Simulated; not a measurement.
# H3CaNi, PBEsol: a self-consistent calculation at fixed positions

Program: an electronic-structure code (development build), plane waves with its own PAW datasets. The cell is strained, with displaced atoms. It was generated, and needn't be a real material.

## Input

Lengths are in Å, energies in eV and positions fractional. Keys for the starting density, mixing and convergence are left out.

```yaml
crystal:
  lattice:
    - [3.5189, -0.003552, 0.026487]
    - [-0.003552, 3.517616, 0.022831]
    - [0.026487, 0.022831, 3.363292]
  atoms:
    - { symbol: H, position: [0.500126, 0.999869, 0.003199] }
    - { symbol: H, position: [0.000263, 0.505759, 0.001379] }
    - { symbol: H, position: [0.996116, 0.998243, 0.501721] }
    - { symbol: Ca, position: [0.501786, 0.500964, 0.498767] }
    - { symbol: Ni, position: [0.006967, 0.002731, 7.7e-05] }
kpoints:
  mp_grid: { grid: [5, 5, 5], shift: [0.5, 0.5, 0.5] }
magnetization:
  spin_polarized: false
scf:
  occupations: { method: fermi_dirac }
  lower_state_search: "off"
hamiltonian:
  pseudopotentials: { kind: paw }
  xc: pbesol
basis:
  ecutwfc: 420
```

## Result

- Free energy: -7648.3185 eV per cell, -1529.6637 eV per atom (its zero depends on the PAW datasets)
- Energy extrapolated to zero smearing: -7648.2997 eV per cell
- Valence electrons: 31
- k-points at the start of the run: 63
- Spin: not polarised

Electrons near each atom are the smooth valence density's integral over a sphere (radii in Å: H 0.66, Ca 1.40, Ni 1.38). The spheres may overlap, only waves up to 11 Å⁻¹ are summed, and the values aren't ionic charges.

| Atom | Electrons |
|---|---|
| H 1 | 0.67 |
| H 2 | 0.67 |
| H 3 | 0.69 |
| Ca 4 | 8.58 |
| Ni 5 | 18.11 |

Long-wave Fourier components of the smooth valence density, as its integral over the cell times exp(-iG·r), in electrons:

| h k l | d, Å | Re | Im |
|---|---|---|---|
| 1 0 0 | 3.519 | 8.99 | -0.56 |
| 0 1 0 | 3.517 | 9.00 | -0.18 |
| 0 0 1 | 3.363 | 8.92 | -0.07 |
| 1 -1 0 | 2.490 | 16.4 | -0.37 |
| 1 1 0 | 2.485 | 16.4 | -0.79 |
| 1 0 1 | 2.450 | 16.2 | -0.56 |
| 0 1 1 | 2.447 | 16.2 | -0.19 |
| 0 1 -1 | 2.415 | 16.0 | -0.25 |
| 1 0 -1 | 2.413 | 16.0 | -0.64 |
| 1 1 1 | 2.018 | 5.54 | -0.59 |
| 1 -1 1 | 2.003 | 5.55 | -0.30 |
| 1 -1 -1 | 2.000 | 5.55 | -0.27 |
| 1 1 -1 | 1.979 | 5.52 | -0.55 |
| 2 0 0 | 1.759 | 13.1 | -0.86 |

This state isn't known to be the ground state.
